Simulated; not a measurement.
# Ho2Rb2Te6Zn2, PBE: a self-consistent calculation at fixed positions

Program: an electronic-structure code (development build), plane waves with its own PAW datasets. The cell is a known structure type with other elements put in, then strained and with its atoms displaced. It was generated, and needn't be a real material.

## Input

Lengths are in Å, energies in eV and positions fractional. Keys for the starting density, mixing and convergence are left out.

```yaml
crystal:
  lattice:
    - [4.259225, -0.000317, 6.5e-05]
    - [2.13022, -8.161052, 0.000863]
    - [-0.000171, 0.001145, -11.243702]
  atoms:
    - { symbol: Ho, position: [0.003143, 0.995778, 0.993003] }
    - { symbol: Ho, position: [0.978419, 0.005953, 0.494713] }
    - { symbol: Rb, position: [0.732438, 0.505864, 0.738333] }
    - { symbol: Rb, position: [0.314018, 0.452466, 0.245548] }
    - { symbol: Te, position: [0.409452, 0.237888, 0.941835] }
    - { symbol: Te, position: [0.620021, 0.749639, 0.42438] }
    - { symbol: Te, position: [0.629875, 0.755334, 0.048643] }
    - { symbol: Te, position: [0.406695, 0.24884, 0.56582] }
    - { symbol: Te, position: [0.063894, 0.896535, 0.754629] }
    - { symbol: Te, position: [0.962499, 0.10997, 0.25651] }
    - { symbol: Zn, position: [0.475648, 0.067545, 0.768884] }
    - { symbol: Zn, position: [0.54716, 0.935728, 0.246555] }
kpoints:
  mp_grid: { grid: [5, 3, 2], shift: [0.0, 0.0, 0.5] }
magnetization:
  spin_polarized: false
scf:
  occupations: { method: fermi_dirac }
  lower_state_search: "off"
hamiltonian:
  pseudopotentials: { kind: paw }
  xc: pbe
basis:
  ecutwfc: 420
```

## Result

- Free energy: -77697.3009 eV per cell, -6474.7751 eV per atom (its zero depends on the PAW datasets)
- Energy extrapolated to zero smearing: -77696.5977 eV per cell
- Valence electrons: 180
- k-points at the start of the run: 15
- Spin: not polarised

Electrons near each atom are the smooth valence density's integral over a sphere (radii in Å: Ho 1.40, Rb 1.40, Te 1.40, Zn 1.40). The spheres may overlap, only waves up to 11 Å⁻¹ are summed, and the values aren't ionic charges.

| Atom | Electrons |
|---|---|
| Ho 1 | 19.06 |
| Ho 2 | 19.00 |
| Rb 3 | 7.46 |
| Rb 4 | 7.45 |
| Te 5 | 14.30 |
| Te 6 | 14.22 |
| Te 7 | 14.20 |
| Te 8 | 14.22 |
| Te 9 | 14.35 |
| Te 10 | 14.35 |
| Zn 11 | 11.55 |
| Zn 12 | 11.45 |

Long-wave Fourier components of the smooth valence density, as its integral over the cell times exp(-iG·r), in electrons:

| h k l | d, Å | Re | Im |
|---|---|---|---|
| 0 0 1 | 11.244 | 2.31 | 0.13 |
| 0 1 0 | 8.161 | 69.0 | -2.87 |
| 0 1 -1 | 6.605 | -7.25 | 1.58 |
| 0 1 1 | 6.604 | 13.3 | 2.40 |
| 0 0 2 | 5.622 | 12.8 | 7.66 |
| 0 1 -2 | 4.630 | 11.7 | -5.67 |
| 0 1 2 | 4.629 | 6.42 | 8.94 |
| 1 1 0 | 4.121 | 5.67 | 3.79 |
| 1 0 0 | 4.121 | -3.73 | 5.59 |
| 0 2 0 | 4.080 | 13.8 | 0.71 |
| 1 1 -1 | 3.870 | 10.6 | -2.54 |
| 1 1 1 | 3.869 | -16.8 | 2.06 |
| 1 0 1 | 3.869 | 10.2 | -2.53 |
| 1 0 -1 | 3.869 | -13.5 | -2.08 |

This state isn't known to be the ground state.
